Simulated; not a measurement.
# SnTiPt, HSE06: a self-consistent calculation at fixed positions

Program: an electronic-structure code (development build), plane waves with its own PAW datasets. The cell matches entry 1522660 of the Crystallography Open Database, at 1.005 times its volume per atom.

## Input

Lengths are in Å, energies in eV and positions fractional. Keys for the starting density, mixing and convergence are left out.

```yaml
crystal:
  lattice:
    - [0.0, 3.085077, 3.085077]
    - [3.085077, 0.0, 3.085077]
    - [3.085077, 3.085077, 0.0]
  atoms:
    - { symbol: Sn, position: [0.5, 0.5, 0.5] }
    - { symbol: Ti, position: [0.0, 0.0, 0.0] }
    - { symbol: Pt, position: [0.25, 0.25, 0.25] }
kpoints:
  mp_grid: { grid: [3, 3, 3], shift: [0, 0, 0] }
magnetization:
  spin_polarized: false
scf:
  occupations: { method: fermi_dirac }
hamiltonian:
  pseudopotentials: { kind: paw }
  xc: hse06
basis:
  ecutwfc: 420
```

## Result

The hybrid ran on the mesh above. Its free energy and density were then corrected to a 5×5×5 mesh, by adding the change that a PBE run showed between the two meshes.

- Free energy: -21055.4420 eV per cell, -7018.4807 eV per atom (its zero depends on the PAW datasets)
- Valence electrons: 44
- k-points at the start of the run: 4
- Spin: not polarised

Electrons near each atom are the smooth valence density's integral over a sphere (radii in Å: Sn 1.40, Ti 1.40, Pt 1.40). The spheres may overlap, only waves up to 11 Å⁻¹ are summed, and the values aren't ionic charges.

| Atom | Electrons |
|---|---|
| Sn 1 | 12.49 |
| Ti 2 | 10.77 |
| Pt 3 | 17.34 |

Long-wave Fourier components of the smooth valence density, as the integral over the cell of the density times exp(-iG·r), in electrons:

| h k l | d, Å | Re | Im |
|---|---|---|---|
| 0 1 0 | 3.562 | -1.19 | -12.5 |
| 1 0 0 | 3.562 | -1.19 | -12.5 |
| 1 1 1 | 3.562 | -1.19 | 12.5 |
| 0 0 1 | 3.562 | -1.19 | -12.5 |
| 0 1 1 | 3.085 | 4.53 | 0.00 |
| 1 0 1 | 3.085 | 4.53 | 0.00 |
| 1 1 0 | 3.085 | 4.53 | 0.00 |
| 0 1 -1 | 2.182 | 18.4 | 0.00 |
| 1 0 -1 | 2.182 | 18.4 | 0.00 |
| 1 1 2 | 2.182 | 18.4 | 0.00 |
| 1 2 1 | 2.182 | 18.4 | 0.00 |
| 1 -1 0 | 2.182 | 18.4 | 0.00 |
| 2 1 1 | 2.182 | 18.4 | 0.00 |
| 0 1 2 | 1.860 | -0.39 | 5.39 |

This state isn't known to be the ground state.
